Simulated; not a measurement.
# Fe2Si2O6, PBE +U: a self-consistent calculation at fixed positions

Program: an electronic-structure code (development build), plane waves with its own PAW datasets. The cell matches entry 1550517 of the Crystallography Open Database, at 1.031 times its volume per atom.

## Input

Lengths are in Å, energies in eV and positions fractional. Keys for the starting density, mixing and convergence are left out.

```yaml
crystal:
  lattice:
    - [5.09233372, 2.7668919, 0.0]
    - [5.09233372, -2.7668919, 0.0]
    - [0.0, 0.0, -2.52040719]
  atoms:
    - { symbol: Fe, position: [0.5, 0.0, 0.0], spin: 4.0 }
    - { symbol: Fe, position: [0.0, 0.5, 0.0], spin: -4.0 }
    - { symbol: Si, position: [0.0, 0.0, 0.0] }
    - { symbol: Si, position: [0.5, 0.5, 0.5] }
    - { symbol: O, position: [0.702, 0.298, 0.0] }
    - { symbol: O, position: [0.298, 0.702, 0.0] }
    - { symbol: O, position: [0.336, 0.336, 0.5] }
    - { symbol: O, position: [0.664, 0.664, 0.5] }
    - { symbol: O, position: [0.115, 0.115, 0.5] }
    - { symbol: O, position: [0.885, 0.885, 0.5] }
kpoints:
  mp_grid: { grid: [4, 4, 7], shift: [0.5, 0.5, 0.0] }
magnetization:
  spin_polarized: true
scf:
  occupations: { method: fermi_dirac }
hamiltonian:
  pseudopotentials: { kind: paw }
  xc: pbe
  hubbard:
    projectors: all-electron-ortho-atomic
    sites: [{ species: Fe, l: d, u_eff: 1.69 }]
basis:
  ecutwfc: 420
```

## Result

- Free energy: -13635.1274 eV per cell, -1363.5127 eV per atom (its zero depends on the PAW datasets)
- Energy extrapolated to zero smearing: -13635.1236 eV per cell
- Valence electrons: 76
- k-points at the start of the run: 32
- Spin: collinear
- Total spin moment of the cell: about 0.0 μB

Electrons near each atom are the smooth valence density's integral over a sphere (radii in Å: Fe 1.40, Si 1.40, O 0.95). The spheres may overlap, only waves up to 11 Å⁻¹ are summed, and the values aren't ionic charges. The spin moments are the program's own, from other spheres that don't overlap.

| Atom | Electrons | Spin moment, μB |
|---|---|---|
| Fe 1 | 15.84 | 3.30 |
| Fe 2 | 15.84 | -3.30 |
| Si 3 | 8.37 | 0.00 |
| Si 4 | 8.67 | 0.00 |
| O 5 | 6.21 | 0.00 |
| O 6 | 6.21 | 0.00 |
| O 7 | 5.99 | 0.00 |
| O 8 | 5.99 | 0.00 |
| O 9 | 6.01 | 0.00 |
| O 10 | 6.01 | 0.00 |

Long-wave Fourier components of the smooth valence density, as the integral over the cell of the density times exp(-iG·r), in electrons:

| h k l | d, Å | Re | Im |
|---|---|---|---|
| 1 1 0 | 5.092 | -15.9 | 0.00 |
| 0 1 0 | 4.862 | -0.68 | 0.00 |
| 1 0 0 | 4.862 | -0.68 | 0.00 |
| 1 2 0 | 2.894 | 1.29 | 0.00 |
| 2 1 0 | 2.894 | 1.29 | 0.00 |
| 1 -1 0 | 2.767 | -9.98 | 0.00 |
| 2 2 0 | 2.546 | 17.6 | 0.00 |
| 0 0 1 | 2.520 | 12.3 | 0.00 |
| 0 2 0 | 2.431 | 11.9 | 0.00 |
| 2 0 0 | 2.431 | 11.9 | 0.00 |
| 1 1 1 | 2.259 | -9.09 | 0.00 |
| 1 1 -1 | 2.259 | -9.09 | 0.00 |
| 0 1 1 | 2.238 | -3.21 | 0.00 |
| 0 1 -1 | 2.238 | -3.21 | 0.00 |

This state isn't known to be the ground state.
